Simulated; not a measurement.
# BeO4H7, r2SCAN: a self-consistent calculation at fixed positions

Program: an electronic-structure code (development build), plane waves with its own PAW datasets. The system is an isolated atom, molecule or cluster in a periodic box.

## Input

Lengths are in Å, energies in eV and positions fractional. Keys for the starting density, mixing and convergence are left out.

```yaml
crystal:
  lattice:
    - [11.903113, 0.0, 0.0]
    - [0.0, 11.267801, 0.0]
    - [0.0, 0.0, 12.358204]
  atoms:
    - { symbol: Be, position: [0.49354572, 0.451802973, 0.492979535] }
    - { symbol: O, position: [0.43796418, 0.58129204, 0.472200078] }
    - { symbol: H, position: [0.358808418, 0.599959456, 0.459363107] }
    - { symbol: H, position: [0.483434214, 0.650581878, 0.470824275] }
    - { symbol: O, position: [0.557618334, 0.436432123, 0.619808027] }
    - { symbol: H, position: [0.522547945, 0.452061291, 0.68141214] }
    - { symbol: H, position: [0.638761702, 0.425723732, 0.629134619] }
    - { symbol: O, position: [0.592548497, 0.412684616, 0.395886079] }
    - { symbol: H, position: [0.581915172, 0.414068332, 0.31858786] }
    - { symbol: H, position: [0.669231593, 0.396472434, 0.40550375] }
    - { symbol: O, position: [0.402507717, 0.349418122, 0.49554643] }
    - { symbol: H, position: [0.330768407, 0.385768546, 0.477381344] }
kpoints:
  mp_grid: { grid: [1, 1, 1], shift: [0.0, 0.0, 0.0] }
magnetization:
  spin_polarized: true
scf:
  occupations: { method: fermi_dirac }
hamiltonian:
  pseudopotentials: { kind: paw }
  xc: r2scan
basis:
  ecutwfc: 500
```

## Result

- Free energy: -2478.6193 eV per cell, -206.5516 eV per atom (its zero depends on the PAW datasets)
- Energy extrapolated to zero smearing: -2478.6096 eV per cell
- Valence electrons: 33
- k-points at the start of the run: 1
- Spin: collinear
- Total spin moment of the cell: about 1.0 μB

Electrons near each atom are the smooth valence density's integral over a sphere (radii in Å: Be 1.31, O 0.95, H 0.66). The spheres may overlap, only waves up to 11 Å⁻¹ are summed, and the values aren't ionic charges. The spin moments are the program's own, from other spheres that don't overlap.

| Atom | Electrons | Spin moment, μB |
|---|---|---|
| Be 1 | 3.97 | 0.00 |
| O 2 | 6.09 | 0.01 |
| H 3 | 1.00 | 0.01 |
| H 4 | 1.08 | 0.00 |
| O 5 | 6.12 | 0.01 |
| H 6 | 1.27 | 0.00 |
| H 7 | 1.00 | 0.00 |
| O 8 | 6.08 | 0.01 |
| H 9 | 1.04 | 0.00 |
| H 10 | 1.12 | 0.00 |
| O 11 | 5.88 | 0.00 |
| H 12 | 1.05 | 0.00 |

Long-wave Fourier components of the smooth valence density, as its integral over the cell times exp(-iG·r), in electrons:

| h k l | d, Å | Re | Im |
|---|---|---|---|
| 0 0 1 | 12.358 | -27.7 | -1.20 |
| 1 0 0 | 11.903 | -27.3 | -0.03 |
| 0 1 0 | 11.268 | -25.8 | -9.02 |
| 1 0 1 | 8.573 | 22.9 | 2.30 |
| 1 0 -1 | 8.573 | 22.9 | 1.32 |
| 0 1 1 | 8.326 | 21.4 | 7.63 |
| 0 1 -1 | 8.326 | 21.3 | 6.59 |
| 1 1 0 | 8.183 | 23.1 | 5.80 |
| 1 -1 0 | 8.183 | 20.1 | -8.10 |
| 1 1 1 | 6.823 | -18.7 | -6.55 |
| 1 1 -1 | 6.823 | -18.3 | -4.98 |
| 1 -1 1 | 6.823 | -16.8 | 5.74 |
| 1 -1 -1 | 6.823 | -17.7 | 4.20 |
| 0 0 2 | 6.179 | 15.9 | 2.94 |

This state isn't known to be the ground state.
